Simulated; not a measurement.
# B3HfCa4N6, a composed functional: a self-consistent calculation at fixed positions

Program: an electronic-structure code (development build), plane waves with its own PAW datasets. The cell is a known structure type with other elements put in, at an estimated volume, with no exact symmetry. It was generated, and needn't be a real material.

## Input

Lengths are in Å, energies in eV and positions fractional. Keys for the starting density, mixing and convergence are left out.

```yaml
crystal:
  lattice:
    - [-3.52589469, 3.64470201, 3.576949]
    - [3.54644603, -3.5678339, 3.52063222]
    - [3.50054252, 3.54248173, -3.50008089]
  atoms:
    - { symbol: B, position: [0.003501, 0.523383, 0.529613] }
    - { symbol: B, position: [0.508547, 0.013163, 0.498316] }
    - { symbol: B, position: [0.485921, 0.469138, 0.970432] }
    - { symbol: Hf, position: [0.982212, 0.976771, 0.984982] }
    - { symbol: Ca, position: [0.523962, 0.52724, 0.517966] }
    - { symbol: Ca, position: [0.485023, 0.96199, 0.993268] }
    - { symbol: Ca, position: [0.025504, 0.025799, 0.501782] }
    - { symbol: Ca, position: [0.969159, 0.490592, 0.990108] }
    - { symbol: "N", position: [0.984491, 0.354646, 0.344759] }
    - { symbol: "N", position: [0.283096, 0.969571, 0.284262] }
    - { symbol: "N", position: [0.026593, 0.705443, 0.716004] }
    - { symbol: "N", position: [0.715567, 0.000925, 0.714425] }
    - { symbol: "N", position: [0.314143, 0.322709, 0.023886] }
    - { symbol: "N", position: [0.706714, 0.708248, 0.023353] }
kpoints:
  mp_grid: { grid: [4, 4, 4], shift: [0.5, 0.5, 0.5] }
magnetization:
  spin_polarized: false
scf:
  occupations: { method: fermi_dirac }
  lower_state_search: "off"
hamiltonian:
  pseudopotentials: { kind: paw }
  xc: { exchange: { pbe: 0.48, rpbe: 0.52 }, correlation: lda }
basis:
  ecutwfc: 420
```

## Result

- Free energy: -26014.1750 eV per cell, -1858.1554 eV per atom (its zero depends on the PAW datasets)
- Energy extrapolated to zero smearing: -26014.1195 eV per cell
- Valence electrons: 105
- k-points at the start of the run: 32
- Spin: not polarised

Electrons near each atom are the smooth valence density's integral over a sphere (radii in Å: B 1.15, Hf 1.40, Ca 1.40, N 1.02). The spheres may overlap, only waves up to 11 Å⁻¹ are summed, and the values aren't ionic charges.

| Atom | Electrons |
|---|---|
| B 1 | 5.58 |
| B 2 | 3.50 |
| B 3 | 4.04 |
| Hf 4 | 24.65 |
| Ca 5 | 8.63 |
| Ca 6 | 8.65 |
| Ca 7 | 8.63 |
| Ca 8 | 8.67 |
| N 9 | 5.35 |
| N 10 | 5.12 |
| N 11 | 5.48 |
| N 12 | 5.09 |
| N 13 | 5.18 |
| N 14 | 5.17 |

Long-wave Fourier components of the smooth valence density, as its integral over the cell times exp(-iG·r), in electrons:

| h k l | d, Å | Re | Im |
|---|---|---|---|
| 1 0 0 | 5.104 | 23.8 | 2.93 |
| 1 -1 0 | 5.050 | 21.3 | -1.41 |
| 0 1 0 | 5.015 | 21.3 | 6.13 |
| 0 0 1 | 5.013 | 23.3 | 4.06 |
| 0 1 -1 | 4.996 | 22.7 | 3.35 |
| 1 0 -1 | 4.986 | 21.5 | 0.70 |
| 1 -1 1 | 3.593 | 7.57 | 0.76 |
| 1 1 -1 | 3.548 | 8.66 | 3.88 |
| 1 -1 -1 | 3.523 | 9.74 | -3.47 |
| 2 -1 0 | 2.943 | 3.07 | -1.00 |
| 1 0 1 | 2.935 | 4.81 | 4.32 |
| 1 1 0 | 2.923 | 6.82 | -0.13 |
| 2 0 -1 | 2.918 | 4.49 | 6.83 |
| 1 -2 1 | 2.907 | 3.53 | 1.42 |

This state isn't known to be the ground state.
